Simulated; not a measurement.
# N8, HSE06: a self-consistent calculation at fixed positions

Program: an electronic-structure code (development build), plane waves with its own PAW datasets. The cell is strained, with displaced atoms. It was generated, and needn't be a real material.

## Input

Lengths are in Å, energies in eV and positions fractional. Keys for the starting density, mixing and convergence are left out.

```yaml
crystal:
  lattice:
    - [5.55257398, -0.00986385, 0.00068518]
    - [-0.00986385, 5.55006298, 0.0008568]
    - [0.00068518, 0.0008568, 5.53389473]
  atoms:
    - { symbol: "N", position: [0.05564094, 0.06259124, 0.04390306] }
    - { symbol: "N", position: [0.46219129, 0.93314172, 0.54891598] }
    - { symbol: "N", position: [0.56164905, 0.44790421, 0.93955746] }
    - { symbol: "N", position: [0.95380413, 0.55603389, 0.44505094] }
    - { symbol: "N", position: [0.94947409, 0.94585227, 0.9550364] }
    - { symbol: "N", position: [0.53690826, 0.06143972, 0.45214502] }
    - { symbol: "N", position: [0.45850466, 0.55537046, 0.06080297] }
    - { symbol: "N", position: [0.07122174, 0.43632201, 0.54777168] }
kpoints:
  mp_grid: { grid: [2, 2, 2], shift: [0, 0, 0] }
magnetization:
  spin_polarized: false
scf:
  occupations: { method: fermi_dirac }
hamiltonian:
  pseudopotentials: { kind: paw }
  xc: hse06
basis:
  ecutwfc: 420
```

## Result

The hybrid ran on the mesh above. Its free energy and density were then corrected to a 3×3×3 mesh, by adding the change that a PBE run showed between the two meshes.

- Free energy: -3068.8269 eV per cell, -383.6034 eV per atom (its zero depends on the PAW datasets)
- Valence electrons: 40
- k-points at the start of the run: 8
- Spin: not polarised

Electrons near each atom are the smooth valence density's integral over a sphere (radii in Å: N 1.02). The spheres may overlap, only waves up to 11 Å⁻¹ are summed, and the values aren't ionic charges.

| Atom | Electrons |
|---|---|
| N 1 | 5.93 |
| N 2 | 6.02 |
| N 3 | 5.67 |
| N 4 | 5.56 |
| N 5 | 5.93 |
| N 6 | 6.02 |
| N 7 | 5.67 |
| N 8 | 5.56 |

Long-wave Fourier components of the smooth valence density, as its integral over the cell times exp(-iG·r), in electrons:

| h k l | d, Å | Re | Im |
|---|---|---|---|
| 1 0 0 | 5.553 | -0.44 | -0.27 |
| 0 1 0 | 5.550 | -0.18 | -0.19 |
| 0 0 1 | 5.534 | -0.12 | -0.14 |
| 1 -1 0 | 3.932 | 0.57 | 0.44 |
| 1 0 1 | 3.920 | 0.47 | 0.74 |
| 0 1 1 | 3.919 | 0.34 | 0.18 |
| 1 0 -1 | 3.919 | 0.92 | 1.03 |
| 1 1 0 | 3.918 | -0.32 | -0.52 |
| 0 1 -1 | 3.918 | 0.06 | -0.27 |
| 1 -1 -1 | 3.205 | 22.8 | -0.97 |
| 1 -1 1 | 3.205 | 22.5 | -0.62 |
| 1 1 1 | 3.199 | 22.9 | -0.71 |
| 1 1 -1 | 3.197 | 22.9 | -1.16 |
| 2 0 0 | 2.776 | 19.3 | -1.42 |

This state isn't known to be the ground state.
